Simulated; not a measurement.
# Zn6P4, a composed functional: a self-consistent calculation at fixed positions

Program: an electronic-structure code (development build), plane waves with its own PAW datasets. The cell is disordered. It was generated, and needn't be a real material.

## Input

Lengths are in Å, energies in eV and positions fractional. Keys for the starting density, mixing and convergence are left out.

```yaml
crystal:
  lattice:
    - [7.085077, -1.838749, -0.68654]
    - [0.541757, 4.9707, -0.089846]
    - [0.170903, 0.21101, 5.322463]
  atoms:
    - { symbol: Zn, position: [0.48343, 0.145002, 0.787817] }
    - { symbol: Zn, position: [0.825631, 0.138071, 0.022458] }
    - { symbol: Zn, position: [0.897722, 0.042122, 0.531611] }
    - { symbol: Zn, position: [0.072539, 0.545113, 0.765748] }
    - { symbol: Zn, position: [0.390885, 0.353815, 0.320463] }
    - { symbol: Zn, position: [0.979521, 0.613591, 0.254207] }
    - { symbol: P, position: [0.316625, 0.835515, 0.416544] }
    - { symbol: P, position: [0.166859, 0.022858, 0.004295] }
    - { symbol: P, position: [0.718888, 0.52745, 0.581615] }
    - { symbol: P, position: [0.435363, 0.634329, 0.89933] }
kpoints:
  mp_grid: { grid: [3, 4, 4], shift: [0.0, 0.5, 0.5] }
magnetization:
  spin_polarized: false
scf:
  occupations: { method: methfessel_paxton, width: 0.0112 }
  lower_state_search: "off"
hamiltonian:
  pseudopotentials: { kind: paw }
  xc: { exchange: slater, correlation: pbe }
basis:
  ecutwfc: 420
```

## Result

- Free energy: -22115.7389 eV per cell, -2211.5739 eV per atom (its zero depends on the PAW datasets)
- Energy extrapolated to zero smearing: -22115.7388 eV per cell
- Valence electrons: 92
- k-points at the start of the run: 24
- Spin: not polarised

Electrons near each atom are the smooth valence density's integral over a sphere (radii in Å: Zn 1.40, P 1.39). The spheres may overlap, only waves up to 11 Å⁻¹ are summed, and the values aren't ionic charges.

| Atom | Electrons |
|---|---|
| Zn 1 | 11.20 |
| Zn 2 | 11.00 |
| Zn 3 | 10.98 |
| Zn 4 | 11.09 |
| Zn 5 | 11.12 |
| Zn 6 | 11.10 |
| P 7 | 4.20 |
| P 8 | 4.21 |
| P 9 | 4.09 |
| P 10 | 4.14 |

Long-wave Fourier components of the smooth valence density, as its integral over the cell times exp(-iG·r), in electrons:

| h k l | d, Å | Re | Im |
|---|---|---|---|
| 1 0 0 | 7.259 | 11.1 | -0.05 |
| 0 0 1 | 5.315 | -0.89 | 3.22 |
| 0 1 0 | 4.949 | -1.53 | -11.7 |
| 1 0 -1 | 4.438 | 0.34 | 5.15 |
| 1 -1 0 | 4.388 | -8.72 | -2.10 |
| 1 0 1 | 4.153 | -1.92 | -2.69 |
| 1 1 0 | 3.845 | 1.13 | 25.1 |
| 0 1 1 | 3.649 | 5.44 | 2.71 |
| 2 0 0 | 3.630 | 19.2 | 22.8 |
| 0 1 -1 | 3.596 | -0.95 | -10.9 |
| 1 -1 -1 | 3.479 | -7.99 | 14.7 |
| 1 -1 1 | 3.296 | -14.4 | -9.24 |
| 1 1 -1 | 3.153 | -1.09 | 1.45 |
| 2 -1 0 | 3.146 | -22.6 | 10.4 |

This state isn't known to be the ground state.
